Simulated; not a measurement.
# Bi2CaC2O8, a composed functional: a self-consistent calculation at fixed positions

Program: an electronic-structure code (development build), plane waves with its own PAW datasets. The cell is a slab in vacuum. It was generated, and needn't be a real material.

## Input

Lengths are in Å, energies in eV and positions fractional. Keys for the starting density, mixing and convergence are left out.

```yaml
crystal:
  lattice:
    - [3.695752, 0.0, 0.0]
    - [1.923886, 10.768533, 0.0]
    - [0.0, 0.0, 20.05112266]
  atoms:
    - { symbol: Bi, position: [0.68311, 0.631124, 0.45821951] }
    - { symbol: Bi, position: [0.285612, 0.438413, 0.56797615] }
    - { symbol: Ca, position: [0.500327, 0.00908, 0.42391641] }
    - { symbol: C, position: [0.899456, 0.209218, 0.49908491] }
    - { symbol: C, position: [0.082833, 0.859259, 0.5271755] }
    - { symbol: O, position: [0.725103, 0.542926, 0.56129699] }
    - { symbol: O, position: [0.237198, 0.531504, 0.46980049] }
    - { symbol: O, position: [0.92842, 0.13888, 0.45114439] }
    - { symbol: O, position: [0.918491, 0.174317, 0.55691244] }
    - { symbol: O, position: [0.025367, 0.932287, 0.57608359] }
    - { symbol: O, position: [0.046512, 0.898011, 0.47275082] }
    - { symbol: O, position: [0.842669, 0.326979, 0.48781652] }
    - { symbol: O, position: [0.123981, 0.746369, 0.54104664] }
kpoints:
  mp_grid: { grid: [5, 2, 1], shift: [0.0, 0.5, 0.0] }
magnetization:
  spin_polarized: false
scf:
  occupations: { method: cold, width: 0.013 }
  lower_state_search: "off"
hamiltonian:
  pseudopotentials: { kind: paw }
  xc: { exchange: { rpw86: 0.12, rpbe: 0.88 }, correlation: lyp }
efield:
  axis: 3
  dipole_correction: true
basis:
  ecutwfc: 420
```

## Result

- Free energy: -31696.8376 eV per cell, -2438.2183 eV per atom (its zero depends on the PAW datasets)
- Energy extrapolated to zero smearing: -31696.8370 eV per cell
- Valence electrons: 96
- k-points at the start of the run: 5
- Spin: not polarised

Electrons near each atom are the smooth valence density's integral over a sphere (radii in Å: Bi 1.40, Ca 1.40, C 1.06, O 0.95). The spheres may overlap, only waves up to 11 Å⁻¹ are summed, and the values aren't ionic charges.

| Atom | Electrons |
|---|---|
| Bi 1 | 12.71 |
| Bi 2 | 12.67 |
| Ca 3 | 8.39 |
| C 4 | 6.53 |
| C 5 | 6.79 |
| O 6 | 5.69 |
| O 7 | 5.72 |
| O 8 | 6.09 |
| O 9 | 5.98 |
| O 10 | 5.86 |
| O 11 | 6.19 |
| O 12 | 5.93 |
| O 13 | 5.96 |

Long-wave Fourier components of the smooth valence density, as its integral over the cell times exp(-iG·r), in electrons:

| h k l | d, Å | Re | Im |
|---|---|---|---|
| 0 0 1 | 20.051 | -89.7 | 2.78 |
| 0 1 0 | 10.768 | -7.45 | 3.31 |
| 0 0 2 | 10.026 | 72.5 | -4.62 |
| 0 1 1 | 9.487 | 9.02 | -8.99 |
| 0 1 -1 | 9.487 | 5.86 | 2.50 |
| 0 1 2 | 7.338 | -10.0 | 12.8 |
| 0 1 -2 | 7.338 | -4.57 | -6.62 |
| 0 0 3 | 6.684 | -48.8 | 4.65 |
| 0 1 3 | 5.679 | 10.0 | -13.7 |
| 0 1 -3 | 5.679 | 3.57 | 8.06 |
| 0 2 0 | 5.384 | 14.0 | -4.06 |
| 0 2 1 | 5.200 | -18.9 | 4.35 |
| 0 2 -1 | 5.200 | -4.81 | 3.76 |
| 0 0 4 | 5.013 | 23.8 | -2.57 |

This state isn't known to be the ground state.
